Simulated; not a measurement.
# O6MnRb2Na, a composed functional: a self-consistent calculation at fixed positions

Program: an electronic-structure code (development build), plane waves with its own PAW datasets. The cell is a known structure type with other elements put in, at an estimated volume. It was generated, and needn't be a real material.

## Input

Lengths are in Å, energies in eV and positions fractional. Keys for the starting density, mixing and convergence are left out.

```yaml
crystal:
  lattice:
    - [0.0, 5.74229605, 0.0]
    - [5.74229605, 0.0, 0.0]
    - [2.87114803, 2.87114803, -4.20357424]
  atoms:
    - { symbol: O, position: [0.231, 0.231, 0.538] }
    - { symbol: O, position: [0.769, 0.769, 0.462] }
    - { symbol: Mn, position: [0.0, 0.0, 0.0] }
    - { symbol: Rb, position: [0.75, 0.25, 0.5] }
    - { symbol: Rb, position: [0.25, 0.75, 0.5] }
    - { symbol: O, position: [0.221, 0.221, 0.0] }
    - { symbol: O, position: [0.221, 0.779, 0.0] }
    - { symbol: O, position: [0.779, 0.779, 0.0] }
    - { symbol: O, position: [0.779, 0.221, 0.0] }
    - { symbol: Na, position: [0.5, 0.5, 0.0] }
kpoints:
  mp_grid: { grid: [4, 4, 4], shift: [0.0, 0.0, 0.0] }
magnetization:
  spin_polarized: false
scf:
  occupations: { method: fermi_dirac, width: 0.0241 }
  lower_state_search: "off"
hamiltonian:
  pseudopotentials: { kind: paw }
  xc: { exchange: rpbe, correlation: lda }
basis:
  ecutwfc: 420
```

## Result

- Free energy: -15520.2853 eV per cell, -1552.0285 eV per atom (its zero depends on the PAW datasets)
- Energy extrapolated to zero smearing: -15520.2699 eV per cell
- Valence electrons: 78
- k-points at the start of the run: 13
- Spin: not polarised

Electrons near each atom are the smooth valence density's integral over a sphere (radii in Å: O 0.95, Mn 1.40, Rb 1.40, Na 1.40). The spheres may overlap, only waves up to 11 Å⁻¹ are summed, and the values aren't ionic charges.

| Atom | Electrons |
|---|---|
| O 1 | 5.51 |
| O 2 | 5.51 |
| Mn 3 | 16.58 |
| Rb 4 | 7.54 |
| Rb 5 | 7.54 |
| O 6 | 5.56 |
| O 7 | 5.56 |
| O 8 | 5.56 |
| O 9 | 5.56 |
| Na 10 | 8.59 |

Long-wave Fourier components of the smooth valence density, as its integral over the cell times exp(-iG·r), in electrons:

| h k l | d, Å | Re | Im |
|---|---|---|---|
| 0 1 0 | 4.742 | 9.86 | 0.00 |
| 1 0 0 | 4.742 | 9.86 | 0.00 |
| 0 1 1 | 4.742 | 9.86 | 0.00 |
| 1 0 1 | 4.742 | 9.86 | 0.00 |
| 0 0 1 | 4.204 | 18.3 | 0.00 |
| 1 1 1 | 4.060 | 18.8 | 0.00 |
| 1 -1 0 | 4.060 | 18.8 | 0.00 |
| 1 1 0 | 2.920 | 16.7 | 0.00 |
| 1 -1 1 | 2.920 | 16.7 | 0.00 |
| 1 -1 -1 | 2.920 | 16.7 | 0.00 |
| 1 1 2 | 2.920 | 16.7 | 0.00 |
| 0 2 1 | 2.871 | 16.9 | 0.00 |
| 2 0 1 | 2.871 | 16.9 | 0.00 |
| 0 1 -1 | 2.518 | 2.94 | 0.00 |

This state isn't known to be the ground state.
